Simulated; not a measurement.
# SbO6EuBa2, PBE: a self-consistent calculation at fixed positions

Program: an electronic-structure code (development build), plane waves with its own PAW datasets. The cell is strained, with displaced atoms. It was generated, and needn't be a real material.

## Input

Lengths are in Å, energies in eV and positions fractional. Keys for the starting density, mixing and convergence are left out.

```yaml
crystal:
  lattice:
    - [0.030515, 4.259231, 4.19313]
    - [4.334855, -0.065297, 4.288942]
    - [4.317807, 4.337995, -0.048248]
  atoms:
    - { symbol: Sb, position: [0.02541, 0.018273, 0.966] }
    - { symbol: O, position: [0.765283, 0.245469, 0.204426] }
    - { symbol: O, position: [0.249914, 0.76436, 0.251504] }
    - { symbol: O, position: [0.231078, 0.771843, 0.752891] }
    - { symbol: O, position: [0.785739, 0.220146, 0.770847] }
    - { symbol: O, position: [0.219092, 0.255003, 0.765555] }
    - { symbol: O, position: [0.759702, 0.781687, 0.224007] }
    - { symbol: Eu, position: [0.505707, 0.481282, 0.488578] }
    - { symbol: Ba, position: [0.270849, 0.246643, 0.229622] }
    - { symbol: Ba, position: [0.765721, 0.739794, 0.757385] }
kpoints:
  mp_grid: { grid: [4, 4, 4], shift: [0.5, 0.0, 0.5] }
magnetization:
  spin_polarized: false
scf:
  occupations: { method: fermi_dirac }
  lower_state_search: "off"
hamiltonian:
  pseudopotentials: { kind: paw }
  xc: pbe
basis:
  ecutwfc: 420
```

## Result

- Free energy: -30557.5305 eV per cell, -3055.7530 eV per atom (its zero depends on the PAW datasets)
- Energy extrapolated to zero smearing: -30557.0880 eV per cell
- Valence electrons: 88
- k-points at the start of the run: 32
- Spin: not polarised

Electrons near each atom are the smooth valence density's integral over a sphere (radii in Å: Sb 1.40, O 0.95, Eu 1.40, Ba 1.40). The spheres may overlap, only waves up to 11 Å⁻¹ are summed, and the values aren't ionic charges.

| Atom | Electrons |
|---|---|
| Sb 1 | 14.04 |
| O 2 | 5.70 |
| O 3 | 5.64 |
| O 4 | 5.67 |
| O 5 | 5.75 |
| O 6 | 5.81 |
| O 7 | 5.61 |
| Eu 8 | 14.96 |
| Ba 9 | 7.34 |
| Ba 10 | 7.34 |

Long-wave Fourier components of the smooth valence density, as its integral over the cell times exp(-iG·r), in electrons:

| h k l | d, Å | Re | Im |
|---|---|---|---|
| 0 1 0 | 5.036 | 1.57 | -2.92 |
| 0 0 1 | 5.009 | 3.14 | 1.73 |
| 1 1 1 | 4.935 | 0.64 | -2.54 |
| 1 0 0 | 4.888 | 1.96 | -1.28 |
| 1 0 1 | 4.329 | 23.0 | 6.44 |
| 0 1 1 | 4.311 | 22.8 | 0.52 |
| 1 1 0 | 4.263 | 22.5 | -1.76 |
| 0 1 -1 | 3.090 | 16.5 | -3.88 |
| 1 1 2 | 3.060 | 16.9 | 3.64 |
| 1 -1 0 | 3.050 | 16.6 | -0.51 |
| 1 2 1 | 3.048 | 16.2 | 1.28 |
| 1 0 -1 | 3.014 | 16.0 | -4.91 |
| 2 1 1 | 2.988 | 16.1 | 0.91 |
| 1 -1 1 | 2.631 | -1.71 | 2.79 |

This state isn't known to be the ground state.
